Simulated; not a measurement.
# Au8Pb4, a composed functional: a self-consistent calculation at fixed positions

Program: an electronic-structure code (development build), plane waves with its own PAW datasets. The cell is a known structure type with other elements put in, at an estimated volume. It was generated, and needn't be a real material.

## Input

Lengths are in Å, energies in eV and positions fractional. Keys for the starting density, mixing and convergence are left out.

```yaml
crystal:
  lattice:
    - [7.628343, 0.0, 0.0]
    - [0.0, 4.869674, 0.0]
    - [0.0, 0.0, 9.158529]
  atoms:
    - { symbol: Au, position: [0.847, 0.25, 0.077] }
    - { symbol: Au, position: [0.653, 0.75, 0.577] }
    - { symbol: Au, position: [0.347, 0.25, 0.423] }
    - { symbol: Au, position: [0.153, 0.75, 0.923] }
    - { symbol: Au, position: [0.982, 0.25, 0.676] }
    - { symbol: Au, position: [0.518, 0.75, 0.176] }
    - { symbol: Au, position: [0.482, 0.25, 0.824] }
    - { symbol: Au, position: [0.018, 0.75, 0.324] }
    - { symbol: Pb, position: [0.248, 0.25, 0.102] }
    - { symbol: Pb, position: [0.252, 0.75, 0.602] }
    - { symbol: Pb, position: [0.748, 0.25, 0.398] }
    - { symbol: Pb, position: [0.752, 0.75, 0.898] }
kpoints:
  mp_grid: { grid: [3, 4, 2], shift: [0.5, 0.5, 0.0] }
magnetization:
  spin_polarized: false
scf:
  occupations: { method: fermi_dirac }
  lower_state_search: "off"
hamiltonian:
  pseudopotentials: { kind: paw }
  xc: { exchange: rpbe, correlation: lda }
basis:
  ecutwfc: 420
```

## Result

- Free energy: -154128.1568 eV per cell, -12844.0131 eV per atom (its zero depends on the PAW datasets)
- Energy extrapolated to zero smearing: -154128.1244 eV per cell
- Valence electrons: 208
- k-points at the start of the run: 8
- Spin: not polarised

Electrons near each atom are the smooth valence density's integral over a sphere (radii in Å: Au 1.40, Pb 1.40). The spheres may overlap, only waves up to 11 Å⁻¹ are summed, and the values aren't ionic charges.

| Atom | Electrons |
|---|---|
| Au 1 | 17.75 |
| Au 2 | 17.75 |
| Au 3 | 17.75 |
| Au 4 | 17.75 |
| Au 5 | 17.71 |
| Au 6 | 17.71 |
| Au 7 | 17.71 |
| Au 8 | 17.71 |
| Pb 9 | 11.89 |
| Pb 10 | 11.89 |
| Pb 11 | 11.89 |
| Pb 12 | 11.89 |

Long-wave Fourier components of the smooth valence density, as its integral over the cell times exp(-iG·r), in electrons:

| h k l | d, Å | Re | Im |
|---|---|---|---|
| 1 0 1 | 5.861 | 4.47 | 0.00 |
| 1 0 -1 | 5.861 | 4.47 | 0.00 |
| 0 0 2 | 4.579 | 9.85 | 0.00 |
| 0 1 1 | 4.300 | 1.92 | 0.00 |
| 0 1 -1 | 4.300 | -1.92 | 0.00 |
| 1 0 2 | 3.926 | 7.73 | 0.00 |
| 1 0 -2 | 3.926 | -7.73 | 0.00 |
| 2 0 0 | 3.814 | -1.26 | 0.00 |
| 1 1 1 | 3.746 | 8.42 | 0.00 |
| 1 1 -1 | 3.746 | 8.42 | 0.00 |
| 1 -1 1 | 3.746 | -8.42 | 0.00 |
| 1 -1 -1 | 3.746 | -8.42 | 0.00 |
| 2 0 1 | 3.521 | 12.1 | 0.00 |
| 2 0 -1 | 3.521 | -12.1 | 0.00 |

This state isn't known to be the ground state.
